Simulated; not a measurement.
# ScS, HSE06: a self-consistent calculation at fixed positions

Program: an electronic-structure code (development build), plane waves with its own PAW datasets. The cell matches entry 1539525 of the Crystallography Open Database, at 1.042 times its volume per atom.

## Input

Lengths are in Å, energies in eV and positions fractional. Keys for the starting density, mixing and convergence are left out.

```yaml
crystal:
  lattice:
    - [0.0, 2.618549, 2.618549]
    - [2.618549, 0.0, 2.618549]
    - [2.618549, 2.618549, 0.0]
  atoms:
    - { symbol: Sc, position: [0.5, 0.5, 0.5] }
    - { symbol: S, position: [0.0, 0.0, 0.0] }
kpoints:
  mp_grid: { grid: [4, 4, 4], shift: [0, 0, 0] }
magnetization:
  spin_polarized: false
scf:
  occupations: { method: fermi_dirac }
hamiltonian:
  pseudopotentials: { kind: paw }
  xc: hse06
basis:
  ecutwfc: 420
```

## Result

The hybrid ran on the mesh above. Its free energy and density were then corrected to a 6×6×6 mesh, by adding the change that a PBE run showed between the two meshes.

- Free energy: -3042.4986 eV per cell, -1521.2493 eV per atom (its zero depends on the PAW datasets)
- Valence electrons: 17
- k-points at the start of the run: 8
- Spin: not polarised

Electrons near each atom are the smooth valence density's integral over a sphere (radii in Å: Sc 1.40, S 1.32). The spheres may overlap, only waves up to 11 Å⁻¹ are summed, and the values aren't ionic charges.

| Atom | Electrons |
|---|---|
| Sc 1 | 9.56 |
| S 2 | 5.56 |

Long-wave Fourier components of the smooth valence density, as its integral over the cell times exp(-iG·r), in electrons:

| h k l | d, Å | Re | Im |
|---|---|---|---|
| 0 0 1 | 3.024 | -3.62 | 0.00 |
| 0 1 0 | 3.024 | -3.62 | 0.00 |
| 1 0 0 | 3.024 | -3.62 | 0.00 |
| 1 1 1 | 3.024 | -3.62 | 0.00 |
| 0 1 1 | 2.619 | 7.54 | 0.00 |
| 1 0 1 | 2.619 | 7.54 | 0.00 |
| 1 1 0 | 2.619 | 7.54 | 0.00 |
| 1 2 1 | 1.852 | 4.14 | 0.00 |
| 2 1 1 | 1.852 | 4.14 | 0.00 |
| 0 1 -1 | 1.852 | 4.14 | 0.00 |
| 1 0 -1 | 1.852 | 4.14 | 0.00 |
| 1 1 2 | 1.852 | 4.14 | 0.00 |
| 1 -1 0 | 1.852 | 4.14 | 0.00 |
| 0 1 2 | 1.579 | -2.67 | 0.00 |

This state isn't known to be the ground state.
